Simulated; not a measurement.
# Sr2CuO6H, r2SCAN: a self-consistent calculation at fixed positions

Program: an electronic-structure code (development build), plane waves with its own PAW datasets. The cell is a known structure type with other elements put in, at an estimated volume. It was generated, and needn't be a real material.

## Input

Lengths are in Å, energies in eV and positions fractional. Keys for the starting density, mixing and convergence are left out.

```yaml
crystal:
  lattice:
    - [0.0, 5.23956, 0.0]
    - [5.23956, 0.0, 0.0]
    - [2.61978, 2.61978, -4.060924]
  atoms:
    - { symbol: Sr, position: [0.75, 0.25, 0.5] }
    - { symbol: Sr, position: [0.25, 0.75, 0.5] }
    - { symbol: Cu, position: [0.0, 0.0, 0.0] }
    - { symbol: O, position: [0.276, 0.276, 0.448] }
    - { symbol: O, position: [0.724, 0.724, 0.552] }
    - { symbol: H, position: [0.5, 0.5, 0.0] }
    - { symbol: O, position: [0.213, 0.289, 0.0] }
    - { symbol: O, position: [0.289, 0.787, 0.0] }
    - { symbol: O, position: [0.787, 0.711, 0.0] }
    - { symbol: O, position: [0.711, 0.213, 0.0] }
kpoints:
  mp_grid: { grid: [4, 4, 5], shift: [0.5, 0.5, 0.5] }
magnetization:
  spin_polarized: false
scf:
  occupations: { method: fermi_dirac }
  lower_state_search: "off"
hamiltonian:
  pseudopotentials: { kind: paw }
  xc: r2scan
basis:
  ecutwfc: 500
```

## Result

- Free energy: -17162.2054 eV per cell, -1716.2205 eV per atom (its zero depends on the PAW datasets)
- Energy extrapolated to zero smearing: -17162.0170 eV per cell
- Valence electrons: 76
- k-points at the start of the run: 40
- Spin: not polarised

Electrons near each atom are the smooth valence density's integral over a sphere (radii in Å: Sr 1.40, Cu 1.40, O 0.95, H 0.66). The spheres may overlap, only waves up to 11 Å⁻¹ are summed, and the values aren't ionic charges.

| Atom | Electrons |
|---|---|
| Sr 1 | 8.10 |
| Sr 2 | 8.10 |
| Cu 3 | 19.50 |
| O 4 | 5.45 |
| O 5 | 5.45 |
| H 6 | 0.33 |
| O 7 | 5.51 |
| O 8 | 5.51 |
| O 9 | 5.51 |
| O 10 | 5.51 |

Long-wave Fourier components of the smooth valence density, as its integral over the cell times exp(-iG·r), in electrons:

| h k l | d, Å | Re | Im |
|---|---|---|---|
| 0 1 0 | 4.403 | 13.8 | 0.00 |
| 0 1 1 | 4.403 | 13.8 | 0.00 |
| 1 0 0 | 4.403 | 13.8 | 0.00 |
| 1 0 1 | 4.403 | 13.8 | 0.00 |
| 0 0 1 | 4.061 | 14.8 | 0.00 |
| 1 1 1 | 3.705 | 13.2 | 0.00 |
| 1 -1 0 | 3.705 | 13.2 | 0.00 |
| 1 1 0 | 2.737 | 13.5 | 0.00 |
| 1 1 2 | 2.737 | 13.5 | 0.00 |
| 1 -1 1 | 2.737 | 13.5 | 0.00 |
| 1 -1 -1 | 2.737 | 13.5 | 0.00 |
| 0 2 1 | 2.620 | 15.3 | 0.00 |
| 2 0 1 | 2.620 | 15.3 | 0.00 |
| 0 1 2 | 2.405 | 15.9 | 0.00 |

This state isn't known to be the ground state.
